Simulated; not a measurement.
# Au2Bi4S8K2, revPBE: a self-consistent calculation at fixed positions

Program: an electronic-structure code (development build), plane waves with its own PAW datasets. The cell is a known structure type with other elements put in, then strained and with its atoms displaced. It was generated, and needn't be a real material.

## Input

Lengths are in Å, energies in eV and positions fractional. Keys for the starting density, mixing and convergence are left out.

```yaml
crystal:
  lattice:
    - [3.981502, 0.05726, -0.003678]
    - [1.89286, -6.850291, -0.228563]
    - [0.013022, -0.469552, -13.95147]
  atoms:
    - { symbol: Au, position: [0.157451, 0.703409, 0.521427] }
    - { symbol: Au, position: [0.832132, 0.298036, 0.019869] }
    - { symbol: Bi, position: [0.378844, 0.215796, 0.82303] }
    - { symbol: Bi, position: [0.639516, 0.765033, 0.322907] }
    - { symbol: S, position: [0.26539, 0.488503, 0.36646] }
    - { symbol: S, position: [0.725027, 0.518625, 0.865065] }
    - { symbol: S, position: [0.260337, 0.471042, 0.633902] }
    - { symbol: S, position: [0.7267, 0.545395, 0.135957] }
    - { symbol: Bi, position: [0.659041, 0.677593, 0.70906] }
    - { symbol: Bi, position: [0.356376, 0.301174, 0.21128] }
    - { symbol: S, position: [0.015361, 0.957409, 0.77711] }
    - { symbol: S, position: [0.971433, 0.018981, 0.274913] }
    - { symbol: K, position: [0.099155, 0.769349, 0.99931] }
    - { symbol: K, position: [0.872812, 0.221719, 0.494287] }
    - { symbol: S, position: [0.430431, 0.140162, 0.001692] }
    - { symbol: S, position: [0.557875, 0.850125, 0.494074] }
kpoints:
  mp_grid: { grid: [5, 3, 2], shift: [0.5, 0.0, 0.0] }
magnetization:
  spin_polarized: false
scf:
  occupations: { method: fermi_dirac }
  lower_state_search: "off"
hamiltonian:
  pseudopotentials: { kind: paw }
  xc: revpbe
basis:
  ecutwfc: 420
```

## Result

- Free energy: -86271.2695 eV per cell, -5391.9543 eV per atom (its zero depends on the PAW datasets)
- Energy extrapolated to zero smearing: -86271.2658 eV per cell
- Valence electrons: 164
- k-points at the start of the run: 16
- Spin: not polarised

Electrons near each atom are the smooth valence density's integral over a sphere (radii in Å: Au 1.40, Bi 1.40, S 1.32, K 1.40). The spheres may overlap, only waves up to 11 Å⁻¹ are summed, and the values aren't ionic charges.

| Atom | Electrons |
|---|---|
| Au 1 | 18.44 |
| Au 2 | 18.20 |
| Bi 3 | 12.69 |
| Bi 4 | 12.77 |
| S 5 | 5.39 |
| S 6 | 5.47 |
| S 7 | 5.62 |
| S 8 | 5.39 |
| Bi 9 | 12.81 |
| Bi 10 | 12.68 |
| S 11 | 5.28 |
| S 12 | 5.36 |
| K 13 | 7.86 |
| K 14 | 7.84 |
| S 15 | 5.69 |
| S 16 | 5.81 |

Long-wave Fourier components of the smooth valence density, as its integral over the cell times exp(-iG·r), in electrons:

| h k l | d, Å | Re | Im |
|---|---|---|---|
| 0 0 1 | 13.928 | -0.15 | -0.46 |
| 0 0 2 | 6.964 | 8.42 | 3.57 |
| 0 1 0 | 6.865 | -17.4 | 1.44 |
| 0 1 1 | 6.327 | -4.53 | -39.7 |
| 0 1 -1 | 6.001 | 6.39 | -38.0 |
| 0 1 2 | 5.060 | -1.88 | 12.2 |
| 0 1 -2 | 4.734 | -2.31 | -11.9 |
| 0 0 3 | 4.643 | 0.27 | -0.44 |
| 0 1 3 | 3.970 | -1.88 | 10.3 |
| 1 0 0 | 3.853 | -1.97 | 2.63 |
| 1 1 0 | 3.794 | 1.51 | 1.77 |
| 0 1 -3 | 3.732 | -2.69 | 9.55 |
| 1 0 -1 | 3.728 | -2.38 | 11.6 |
| 1 0 1 | 3.699 | 1.04 | 12.2 |

This state isn't known to be the ground state.
